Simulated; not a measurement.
# Ba2In2Li2, r2SCAN: a self-consistent calculation at fixed positions

Program: an electronic-structure code (development build), plane waves with its own PAW datasets. The cell is a known structure type with other elements put in, at an estimated volume. It was generated, and needn't be a real material.

## Input

Lengths are in Å, energies in eV and positions fractional. Keys for the starting density, mixing and convergence are left out.

```yaml
crystal:
  lattice:
    - [4.818118, 0.0, 0.0]
    - [-2.409059, 4.172617, 0.0]
    - [0.0, 0.0, 8.866627]
  atoms:
    - { symbol: Ba, position: [0.0, 0.0, 0.0] }
    - { symbol: Ba, position: [0.0, 0.0, 0.5] }
    - { symbol: In, position: [0.6667, 0.3333, 0.25] }
    - { symbol: In, position: [0.3334, 0.6667, 0.75] }
    - { symbol: Li, position: [0.3333, 0.6667, 0.25] }
    - { symbol: Li, position: [0.6666, 0.3333, 0.75] }
kpoints:
  mp_grid: { grid: [4, 4, 2], shift: [0.0, 0.0, 0.5] }
magnetization:
  spin_polarized: false
scf:
  occupations: { method: fermi_dirac, width: 0.0111 }
  lower_state_search: "off"
hamiltonian:
  pseudopotentials: { kind: paw }
  xc: r2scan
basis:
  ecutwfc: 500
```

## Result

- Free energy: -23564.1845 eV per cell, -3927.3641 eV per atom (its zero depends on the PAW datasets)
- Energy extrapolated to zero smearing: -23564.1796 eV per cell
- Valence electrons: 52
- k-points at the start of the run: 7
- Spin: not polarised

Electrons near each atom are the smooth valence density's integral over a sphere (radii in Å: Ba 1.40, In 1.40, Li 1.40). The spheres may overlap, only waves up to 11 Å⁻¹ are summed, and the values aren't ionic charges.

| Atom | Electrons |
|---|---|
| Ba 1 | 7.39 |
| Ba 2 | 7.39 |
| In 3 | 11.54 |
| In 4 | 11.54 |
| Li 5 | 2.71 |
| Li 6 | 2.71 |

Long-wave Fourier components of the smooth valence density, as its integral over the cell times exp(-iG·r), in electrons:

| h k l | d, Å | Re | Im |
|---|---|---|---|
| 0 0 2 | 4.433 | -13.0 | 0.00 |
| 0 1 0 | 4.173 | -0.93 | 0.00 |
| 1 0 0 | 4.173 | -0.93 | 0.00 |
| 1 -1 0 | 4.173 | -0.93 | 0.00 |
| 0 1 1 | 3.775 | -12.1 | 0.00 |
| 0 1 -1 | 3.775 | 12.1 | 0.00 |
| 1 0 1 | 3.775 | 12.1 | -0.01 |
| 1 0 -1 | 3.775 | -12.1 | 0.01 |
| 1 -1 1 | 3.775 | -12.1 | 0.01 |
| 1 -1 -1 | 3.775 | 12.1 | -0.01 |
| 0 1 2 | 3.038 | 16.5 | 0.00 |
| 0 1 -2 | 3.038 | 16.5 | 0.00 |
| 1 0 2 | 3.038 | 16.5 | 0.00 |
| 1 0 -2 | 3.038 | 16.5 | 0.00 |

This state isn't known to be the ground state.
